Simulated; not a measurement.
# FeSnAg2S4, PBE with spin-orbit coupling: a self-consistent calculation at fixed positions

Program: an electronic-structure code (development build), plane waves with its own PAW datasets. The cell is strained, with displaced atoms. It was generated, and needn't be a real material.

## Input

Lengths are in Å, energies in eV and positions fractional. Keys for the starting density, mixing and convergence are left out.

```yaml
crystal:
  lattice:
    - [0.100987, 5.795811, 0.083049]
    - [5.898064, 0.100987, 0.145623]
    - [2.860498, 2.869112, -5.420642]
  atoms:
    - { symbol: Fe, position: [0.995311, 0.02529, 0.994189], spin: 4, spin_axis: [0.42269, 0.42396, -0.80099] }
    - { symbol: Sn, position: [0.496893, 0.481307, 0.996523] }
    - { symbol: Ag, position: [0.269598, 0.748102, 0.483496] }
    - { symbol: Ag, position: [0.721966, 0.240515, 0.529326] }
    - { symbol: S, position: [0.35439, 0.43056, 0.760861] }
    - { symbol: S, position: [0.626419, 0.107408, 0.280962] }
    - { symbol: S, position: [0.888408, 0.884688, 0.72325] }
    - { symbol: S, position: [0.124748, 0.631358, 0.238007] }
kpoints:
  mp_grid: { grid: [4, 4, 3], shift: [0.0, 0.0, 0.5] }
magnetization:
  noncollinear: true
  spin_orbit: true
scf:
  occupations: { method: fermi_dirac }
hamiltonian:
  pseudopotentials: { kind: paw_fr }
  xc: pbe
basis:
  ecutwfc: 420
```

## Result

- Free energy: -29301.3758 eV per cell, -3662.6720 eV per atom (its zero depends on the PAW datasets)
- Energy extrapolated to zero smearing: -29301.3361 eV per cell
- Valence electrons: 92
- k-points at the start of the run: 48
- Spin: spinor wavefunctions
- Total spin moment of the cell: about (3.4, 1.8, -1.0) μB

Electrons near each atom are the smooth valence density's integral over a sphere (radii in Å: Fe 1.40, Sn 1.40, Ag 1.40, S 1.32). The spheres may overlap, only waves up to 11 Å⁻¹ are summed, and the values aren't ionic charges. The spin moments are the program's own, under a smooth weight round each atom that overlaps its neighbours', so an atom can show some of a neighbour's spin and they needn't add up to the total.

| Atom | Electrons | Spin moment (x, y, z), μB |
|---|---|---|
| Fe 1 | 14.99 | 2.76, 1.42, -0.78 |
| Sn 2 | 12.34 | 0.00, 0.00, 0.00 |
| Ag 3 | 18.27 | 0.04, 0.02, -0.01 |
| Ag 4 | 18.14 | 0.04, 0.02, -0.01 |
| S 5 | 5.61 | 0.04, 0.02, -0.01 |
| S 6 | 5.37 | 0.07, 0.04, -0.02 |
| S 7 | 5.31 | 0.07, 0.04, -0.02 |
| S 8 | 5.32 | 0.06, 0.03, -0.02 |

Long-wave Fourier components of the smooth valence density, as its integral over the cell times exp(-iG·r), in electrons:

| h k l | d, Å | Re | Im |
|---|---|---|---|
| 0 0 1 | 5.528 | -8.27 | 2.10 |
| 0 1 0 | 5.308 | 3.17 | -1.83 |
| 1 0 0 | 5.189 | -1.34 | -0.56 |
| 0 1 1 | 5.096 | 4.40 | -4.17 |
| 1 0 1 | 5.074 | 3.69 | -0.60 |
| 1 1 1 | 4.200 | -7.26 | 0.56 |
| 1 -1 0 | 4.062 | -7.57 | 3.72 |
| 1 1 0 | 3.437 | 48.9 | 14.2 |
| 1 -1 1 | 3.297 | 46.0 | 12.4 |
| 1 1 2 | 3.260 | 45.7 | -11.2 |
| 1 -1 -1 | 3.251 | 46.9 | -9.87 |
| 0 1 -1 | 3.196 | -2.17 | -2.53 |
| 1 0 -1 | 3.149 | 10.3 | -0.86 |
| 1 0 2 | 3.071 | 6.20 | -0.90 |

This state isn't known to be the ground state.
